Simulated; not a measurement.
# P2Cu3K3C, PBE: a self-consistent calculation at fixed positions

Program: an electronic-structure code (development build), plane waves with its own PAW datasets. The cell is a crystal's, with a point defect. It was generated, and needn't be a real material.

## Input

Lengths are in Å, energies in eV and positions fractional. Keys for the starting density, mixing and convergence are left out.

```yaml
crystal:
  lattice:
    - [2.968011, 4.978521, 0.040417]
    - [-2.907653, 4.943673, -0.006224]
    - [0.03405, -3.28447, 6.650754]
  atoms:
    - { symbol: P, position: [0.749137, 0.746688, 0.233889] }
    - { symbol: P, position: [0.262033, 0.256029, 0.768698] }
    - { symbol: Cu, position: [0.49617, 0.503367, 0.991174] }
    - { symbol: Cu, position: [0.003117, 0.508385, 0.998854] }
    - { symbol: Cu, position: [0.501955, 0.994704, 0.998656] }
    - { symbol: K, position: [0.496181, 0.494096, 0.500758] }
    - { symbol: K, position: [0.093197, 0.088929, 0.282434] }
    - { symbol: K, position: [0.908342, 0.89782, 0.717573] }
    - { symbol: C, position: [0.965824, 0.679096, 0.391766] }
kpoints:
  mp_grid: { grid: [4, 4, 3], shift: [0.5, 0.5, 0.0] }
magnetization:
  spin_polarized: false
scf:
  occupations: { method: fermi_dirac }
  lower_state_search: "off"
hamiltonian:
  pseudopotentials: { kind: paw }
  xc: pbe
basis:
  ecutwfc: 420
```

## Result

- Free energy: -26246.8676 eV per cell, -2916.3186 eV per atom (its zero depends on the PAW datasets)
- Energy extrapolated to zero smearing: -26246.7891 eV per cell
- Valence electrons: 98
- k-points at the start of the run: 24
- Spin: not polarised

Electrons near each atom are the smooth valence density's integral over a sphere (radii in Å: P 1.39, Cu 1.40, K 1.40, C 1.06). The spheres may overlap, only waves up to 11 Å⁻¹ are summed, and the values aren't ionic charges.

| Atom | Electrons |
|---|---|
| P 1 | 6.00 |
| P 2 | 4.58 |
| Cu 3 | 18.54 |
| Cu 4 | 18.49 |
| Cu 5 | 18.50 |
| K 6 | 7.86 |
| K 7 | 7.87 |
| K 8 | 7.96 |
| C 9 | 4.31 |

Long-wave Fourier components of the smooth valence density, as its integral over the cell times exp(-iG·r), in electrons:

| h k l | d, Å | Re | Im |
|---|---|---|---|
| 0 0 1 | 6.661 | 40.8 | -0.84 |
| 1 0 0 | 4.945 | -9.16 | -0.19 |
| 0 1 0 | 4.865 | -14.2 | 5.07 |
| 1 1 -1 | 4.807 | -12.7 | -3.14 |
| 0 1 -1 | 4.511 | -12.0 | -0.11 |
| 1 0 -1 | 4.498 | -14.7 | 2.35 |
| 1 1 0 | 4.455 | -13.4 | 4.51 |
| 1 0 1 | 3.594 | -15.2 | -3.50 |
| 0 1 1 | 3.526 | -10.6 | -0.73 |
| 1 1 -2 | 3.508 | -11.4 | 1.90 |
| 0 0 2 | 3.331 | 37.2 | 4.91 |
| 0 1 -2 | 3.145 | -29.0 | 4.27 |
| 1 1 1 | 3.123 | -28.4 | 0.09 |
| 1 0 -2 | 3.115 | -29.6 | -1.43 |

This state isn't known to be the ground state.
